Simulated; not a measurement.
# RuO3Pb, LDA +U: a self-consistent calculation at fixed positions

Program: an electronic-structure code (development build), plane waves with its own PAW datasets. The cell is a known structure type with other elements put in, at an estimated volume. It was generated, and needn't be a real material.

## Input

Lengths are in Å, energies in eV and positions fractional. Keys for the starting density, mixing and convergence are left out.

```yaml
crystal:
  lattice:
    - [3.98348206, 0.0, 0.0]
    - [0.0, 3.98348206, 0.0]
    - [0.0, 0.0, 3.98348206]
  atoms:
    - { symbol: Ru, position: [0.0, 0.0, 0.0], spin: 4.0 }
    - { symbol: O, position: [0.5, 0.0, 0.0] }
    - { symbol: O, position: [0.0, 0.5, 0.0] }
    - { symbol: O, position: [0.0, 0.0, 0.5] }
    - { symbol: Pb, position: [0.5, 0.5, 0.5] }
kpoints:
  mp_grid: { grid: [5, 5, 5], shift: [0.5, 0.5, 0.5] }
magnetization:
  spin_polarized: true
scf:
  occupations: { method: fermi_dirac }
hamiltonian:
  pseudopotentials: { kind: paw }
  xc: lda
  hubbard:
    projectors: all-electron-ortho-atomic
    sites: [{ species: Ru, l: d, u_eff: 3.01 }]
basis:
  ecutwfc: 420
```

## Result

- Free energy: -19020.9294 eV per cell, -3804.1859 eV per atom (its zero depends on the PAW datasets)
- Energy extrapolated to zero smearing: -19020.8846 eV per cell
- Valence electrons: 48
- k-points at the start of the run: 10
- Spin: collinear
- Total spin moment of the cell: about 1.9 μB

Electrons near each atom are the smooth valence density's integral over a sphere (radii in Å: Ru 1.40, O 0.95, Pb 1.40). The spheres may overlap, only waves up to 11 Å⁻¹ are summed, and the values aren't ionic charges. The spin moments are the program's own, from other spheres that don't overlap.

| Atom | Electrons | Spin moment, μB |
|---|---|---|
| Ru 1 | 15.69 | 0.93 |
| O 2 | 5.64 | 0.17 |
| O 3 | 5.64 | 0.17 |
| O 4 | 5.64 | 0.17 |
| Pb 5 | 11.75 | 0.02 |

Eigenvalues of the Hubbard occupation matrices (spin up; spin down):

- Ru 1 4d: 0.40 0.40 0.98 0.98 0.98; 0.38 0.38 0.62 0.62 0.62

Long-wave Fourier components of the smooth valence density, as its integral over the cell times exp(-iG·r), in electrons:

| h k l | d, Å | Re | Im |
|---|---|---|---|
| 0 0 1 | 3.983 | 7.29 | 0.00 |
| 0 1 0 | 3.983 | 7.29 | 0.00 |
| 1 0 0 | 3.983 | 7.29 | 0.00 |
| 0 1 1 | 2.817 | 11.6 | 0.00 |
| 0 1 -1 | 2.817 | 11.6 | 0.00 |
| 1 0 1 | 2.817 | 11.6 | 0.00 |
| 1 0 -1 | 2.817 | 11.6 | 0.00 |
| 1 1 0 | 2.817 | 11.6 | 0.00 |
| 1 -1 0 | 2.817 | 11.6 | 0.00 |
| 1 1 1 | 2.300 | -8.89 | 0.00 |
| 1 1 -1 | 2.300 | -8.89 | 0.00 |
| 1 -1 1 | 2.300 | -8.89 | 0.00 |
| 1 -1 -1 | 2.300 | -8.89 | 0.00 |
| 0 0 2 | 1.992 | 18.8 | 0.00 |

This state isn't known to be the ground state.
